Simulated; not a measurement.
# O6Cr2, a composed functional: a self-consistent calculation at fixed positions

Program: an electronic-structure code (development build), plane waves with its own PAW datasets. The cell is strained, with displaced atoms. It was generated, and needn't be a real material.

## Input

Lengths are in Å, energies in eV and positions fractional. Keys for the starting density, mixing and convergence are left out.

```yaml
crystal:
  lattice:
    - [2.37342891, 4.25952977, -0.05082536]
    - [2.39604629, -4.27218778, 0.03767521]
    - [0.01576974, 0.05939684, -5.69812161]
  atoms:
    - { symbol: O, position: [0.13237736, 0.45529145, 0.7316428] }
    - { symbol: O, position: [0.47113344, 0.15379576, 0.24989459] }
    - { symbol: Cr, position: [0.89391967, 0.07266355, 0.76336958] }
    - { symbol: Cr, position: [0.09866996, 0.88890715, 0.25431236] }
    - { symbol: O, position: [0.84636346, 0.87637222, 0.99851624] }
    - { symbol: O, position: [0.87319138, 0.85597568, 0.49087679] }
    - { symbol: O, position: [0.6639005, 0.23174055, 0.7523766] }
    - { symbol: O, position: [0.18260823, 0.65528332, 0.23981634] }
kpoints:
  mp_grid: { grid: [3, 3, 2], shift: [0, 0, 0] }
magnetization:
  spin_polarized: false
scf:
  occupations: { method: fermi_dirac, width: 0.1112 }
hamiltonian:
  pseudopotentials: { kind: paw }
  xc: { preset: r2scan0, exx: 0.12 }
basis:
  ecutwfc: 500
```

## Result

The hybrid ran on the mesh above. Its free energy and density were then corrected to a 4×4×3 mesh, by adding the change that an r2SCAN run showed between the two meshes.

- Free energy: -10164.7973 eV per cell, -1270.5997 eV per atom (its zero depends on the PAW datasets)
- Valence electrons: 64
- k-points at the start of the run: 10
- Spin: not polarised

Electrons near each atom are the smooth valence density's integral over a sphere (radii in Å: O 0.95, Cr 1.40). The spheres may overlap, only waves up to 11 Å⁻¹ are summed, and the values aren't ionic charges.

| Atom | Electrons |
|---|---|
| O 1 | 5.63 |
| O 2 | 5.69 |
| Cr 3 | 16.30 |
| Cr 4 | 17.38 |
| O 5 | 5.84 |
| O 6 | 5.79 |
| O 7 | 5.58 |
| O 8 | 6.07 |

Long-wave Fourier components of the smooth valence density, as its integral over the cell times exp(-iG·r), in electrons:

| h k l | d, Å | Re | Im |
|---|---|---|---|
| 0 0 1 | 5.697 | 0.44 | -0.26 |
| 1 -1 0 | 4.265 | 3.46 | -1.70 |
| 0 1 0 | 4.173 | 20.5 | 3.27 |
| 1 0 0 | 4.153 | 21.5 | 3.39 |
| 1 -1 1 | 3.449 | -24.2 | 3.72 |
| 1 -1 -1 | 3.381 | 24.1 | 0.27 |
| 1 0 1 | 3.380 | -17.8 | 4.36 |
| 0 1 -1 | 3.375 | -15.4 | 2.36 |
| 0 1 1 | 3.358 | 18.1 | -3.56 |
| 1 0 -1 | 3.332 | 16.6 | -1.65 |
| 0 0 2 | 2.849 | -25.8 | 1.21 |
| 1 -2 0 | 2.448 | 7.77 | -12.2 |
| 2 -1 0 | 2.437 | 4.20 | 14.8 |
| 1 -1 2 | 2.392 | 12.4 | 3.99 |

This state isn't known to be the ground state.
